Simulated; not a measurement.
# PbCdLi2, r2SCAN: a self-consistent calculation at fixed positions

Program: an electronic-structure code (development build), plane waves with its own PAW datasets. The cell is a slab in vacuum. It was generated, and needn't be a real material.

## Input

Lengths are in Å, energies in eV and positions fractional. Keys for the starting density, mixing and convergence are left out.

```yaml
crystal:
  lattice:
    - [4.708864, 0.0, 0.0]
    - [-2.343289, 4.109176, 0.0]
    - [0.0, 0.0, 11.23384]
  atoms:
    - { symbol: Pb, position: [0.719323, 0.299843, 0.224259] }
    - { symbol: Cd, position: [0.045705, 0.895496, 0.048789] }
    - { symbol: Li, position: [0.339085, 0.623044, 0.134068] }
    - { symbol: Li, position: [0.038312, 0.993961, 0.308486] }
kpoints:
  mp_grid: { grid: [5, 5, 1], shift: [0.0, 0.0, 0.0] }
magnetization:
  spin_polarized: false
scf:
  occupations: { method: gaussian, width: 0.2705 }
  lower_state_search: "off"
hamiltonian:
  pseudopotentials: { kind: paw }
  xc: r2scan
basis:
  ecutwfc: 500
```

## Result

- Free energy: -20598.5939 eV per cell, -5149.6485 eV per atom (its zero depends on the PAW datasets)
- Energy extrapolated to zero smearing: -20598.5455 eV per cell
- Valence electrons: 40
- k-points at the start of the run: 13
- Spin: not polarised

Electrons near each atom are the smooth valence density's integral over a sphere (radii in Å: Pb 1.40, Cd 1.40, Li 1.40). The spheres may overlap, only waves up to 11 Å⁻¹ are summed, and the values aren't ionic charges.

| Atom | Electrons |
|---|---|
| Pb 1 | 12.08 |
| Cd 2 | 18.64 |
| Li 3 | 2.69 |
| Li 4 | 2.50 |

Long-wave Fourier components of the smooth valence density, as its integral over the cell times exp(-iG·r), in electrons:

| h k l | d, Å | Re | Im |
|---|---|---|---|
| 0 0 1 | 11.234 | 21.5 | -23.8 |
| 0 0 2 | 5.617 | 1.27 | -14.7 |
| 0 1 0 | 4.109 | 10.1 | 1.94 |
| 1 0 0 | 4.090 | 14.2 | 2.78 |
| 1 -1 0 | 4.081 | 2.22 | -16.1 |
| 0 1 1 | 3.859 | 4.79 | 6.84 |
| 0 1 -1 | 3.859 | 14.3 | 10.1 |
| 1 0 1 | 3.844 | 18.4 | -7.41 |
| 1 0 -1 | 3.844 | 6.53 | 0.06 |
| 1 -1 1 | 3.836 | -0.93 | -7.34 |
| 1 -1 -1 | 3.836 | 13.5 | -15.0 |
| 0 0 3 | 3.745 | 5.09 | -4.18 |
| 0 1 2 | 3.316 | 14.2 | 11.2 |
| 0 1 -2 | 3.316 | 6.54 | 17.5 |

This state isn't known to be the ground state.
